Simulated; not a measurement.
# Sc2Pd2Rb2O6, r2SCAN: a self-consistent calculation at fixed positions

Program: an electronic-structure code (development build), plane waves with its own PAW datasets. The cell is a known structure type with other elements put in, then strained and with its atoms displaced. It was generated, and needn't be a real material.

## Input

Lengths are in Å, energies in eV and positions fractional. Keys for the starting density, mixing and convergence are left out.

```yaml
crystal:
  lattice:
    - [0.038034, 3.762328, -0.070672]
    - [6.437399, -1.817437, 0.073407]
    - [1.839646, 0.145876, -6.938076]
  atoms:
    - { symbol: Sc, position: [0.646597, 0.288516, 0.907375] }
    - { symbol: Sc, position: [0.359665, 0.691889, 0.084335] }
    - { symbol: Pd, position: [0.028085, 0.029129, 0.210799] }
    - { symbol: Pd, position: [0.998687, 0.978414, 0.787016] }
    - { symbol: Rb, position: [0.325879, 0.693518, 0.552436] }
    - { symbol: Rb, position: [0.638085, 0.290916, 0.418065] }
    - { symbol: O, position: [0.814653, 0.6701, 0.853436] }
    - { symbol: O, position: [0.1708, 0.323072, 0.111475] }
    - { symbol: O, position: [0.500454, 0.004559, 0.792849] }
    - { symbol: O, position: [0.544565, 0.003873, 0.209269] }
    - { symbol: O, position: [0.187064, 0.317991, 0.728549] }
    - { symbol: O, position: [0.885882, 0.69366, 0.289717] }
kpoints:
  mp_grid: { grid: [5, 3, 3], shift: [0.0, 0.0, 0.5] }
magnetization:
  spin_polarized: false
scf:
  occupations: { method: methfessel_paxton, width: 0.1035 }
  lower_state_search: "off"
hamiltonian:
  pseudopotentials: { kind: paw }
  xc: r2scan
total_charge: -2
basis:
  ecutwfc: 500
```

## Result

- Free energy: -28201.3233 eV per cell, -2350.1103 eV per atom (its zero depends on the PAW datasets)
- Energy extrapolated to zero smearing: -28201.3227 eV per cell
- Valence electrons: 114
- k-points at the start of the run: 23
- Spin: not polarised

Electrons near each atom are the smooth valence density's integral over a sphere (radii in Å: Sc 1.40, Pd 1.40, Rb 1.40, O 0.95). The spheres may overlap, only waves up to 11 Å⁻¹ are summed, and the values aren't ionic charges.

| Atom | Electrons |
|---|---|
| Sc 1 | 9.64 |
| Sc 2 | 9.51 |
| Pd 3 | 18.48 |
| Pd 4 | 18.25 |
| Rb 5 | 7.68 |
| Rb 6 | 7.66 |
| O 7 | 5.72 |
| O 8 | 5.79 |
| O 9 | 5.89 |
| O 10 | 5.91 |
| O 11 | 5.72 |
| O 12 | 5.71 |

Long-wave Fourier components of the smooth valence density, as its integral over the cell times exp(-iG·r), in electrons:

| h k l | d, Å | Re | Im |
|---|---|---|---|
| 0 0 1 | 6.945 | 19.0 | 0.21 |
| 0 1 0 | 6.250 | 23.6 | -1.50 |
| 0 1 1 | 5.360 | 8.48 | -2.44 |
| 0 1 -1 | 4.157 | 3.95 | -1.63 |
| 1 0 0 | 3.610 | 11.9 | -2.49 |
| 1 -1 0 | 3.591 | 13.2 | -1.07 |
| 0 0 2 | 3.473 | -28.1 | 2.30 |
| 0 1 2 | 3.421 | -25.7 | 0.87 |
| 1 0 1 | 3.355 | 0.51 | -0.94 |
| 1 -1 -1 | 3.238 | 1.90 | 0.32 |
| 0 2 1 | 3.161 | -7.14 | 0.66 |
| 1 -1 1 | 3.143 | 8.37 | 3.59 |
| 0 2 0 | 3.125 | 2.47 | -3.43 |
| 1 0 -1 | 3.071 | 4.54 | 0.75 |

This state isn't known to be the ground state.
